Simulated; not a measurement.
# Cl2Y2Sr2Ag2As2, r2SCAN: a self-consistent calculation at fixed positions

Program: an electronic-structure code (development build), plane waves with its own PAW datasets. The cell is a stack of two films. It was generated, and needn't be a real material.

## Input

Lengths are in Å, energies in eV and positions fractional. Keys for the starting density, mixing and convergence are left out.

```yaml
crystal:
  lattice:
    - [8.965609, 0.000975, -0.02611]
    - [0.378316, 4.157841, 0.011099]
    - [-0.023242, 0.023446, 7.985242]
  atoms:
    - { symbol: Cl, position: [0.499745, 0.347428, 0.269995] }
    - { symbol: Cl, position: [0.182049, 0.907042, 0.161309] }
    - { symbol: "Y", position: [0.008895, 0.549673, 0.320194] }
    - { symbol: "Y", position: [0.690245, 0.708733, 0.094352] }
    - { symbol: Sr, position: [0.063102, 0.775219, 0.696996] }
    - { symbol: Sr, position: [0.567858, 0.845273, 0.743722] }
    - { symbol: Ag, position: [0.805056, 0.183027, 0.549925] }
    - { symbol: Ag, position: [0.299477, 0.210241, 0.899809] }
    - { symbol: As, position: [0.282347, 0.213729, 0.571102] }
    - { symbol: As, position: [0.837275, 0.246778, 0.898359] }
kpoints:
  mp_grid: { grid: [2, 4, 3], shift: [0.5, 0.5, 0.5] }
magnetization:
  spin_polarized: false
scf:
  occupations: { method: cold, width: 0.012 }
  lower_state_search: "off"
hamiltonian:
  pseudopotentials: { kind: paw }
  xc: r2scan
basis:
  ecutwfc: 500
```

## Result

- Free energy: -41940.4803 eV per cell, -4194.0480 eV per atom (its zero depends on the PAW datasets)
- Energy extrapolated to zero smearing: -41940.4803 eV per cell
- Valence electrons: 124
- k-points at the start of the run: 12
- Spin: not polarised

Electrons near each atom are the smooth valence density's integral over a sphere (radii in Å: Cl 1.28, Y 1.40, Sr 1.40, Ag 1.40, As 1.40). The spheres may overlap, only waves up to 11 Å⁻¹ are summed, and the values aren't ionic charges.

| Atom | Electrons |
|---|---|
| Cl 1 | 6.18 |
| Cl 2 | 6.24 |
| Y 3 | 8.71 |
| Y 4 | 8.84 |
| Sr 5 | 8.09 |
| Sr 6 | 8.04 |
| Ag 7 | 18.04 |
| Ag 8 | 18.00 |
| As 9 | 13.98 |
| As 10 | 14.10 |

Long-wave Fourier components of the smooth valence density, as its integral over the cell times exp(-iG·r), in electrons:

| h k l | d, Å | Re | Im |
|---|---|---|---|
| 1 0 0 | 8.928 | 7.65 | 0.93 |
| 0 0 1 | 7.985 | -0.78 | 21.6 |
| 1 0 -1 | 5.971 | -10.6 | -1.42 |
| 1 0 1 | 5.933 | -5.27 | -2.68 |
| 2 0 0 | 4.464 | -29.2 | 16.0 |
| 0 1 0 | 4.158 | 10.3 | -33.3 |
| 0 0 2 | 3.993 | 8.18 | -0.77 |
| 1 1 0 | 3.907 | -8.25 | -2.50 |
| 2 0 -1 | 3.907 | 9.74 | 14.2 |
| 2 0 1 | 3.886 | -17.8 | -17.5 |
| 0 1 1 | 3.697 | 15.8 | 21.2 |
| 0 1 -1 | 3.679 | -19.5 | -8.93 |
| 1 0 -2 | 3.653 | -1.02 | 4.49 |
| 1 -1 0 | 3.645 | 2.37 | -5.14 |

This state isn't known to be the ground state.
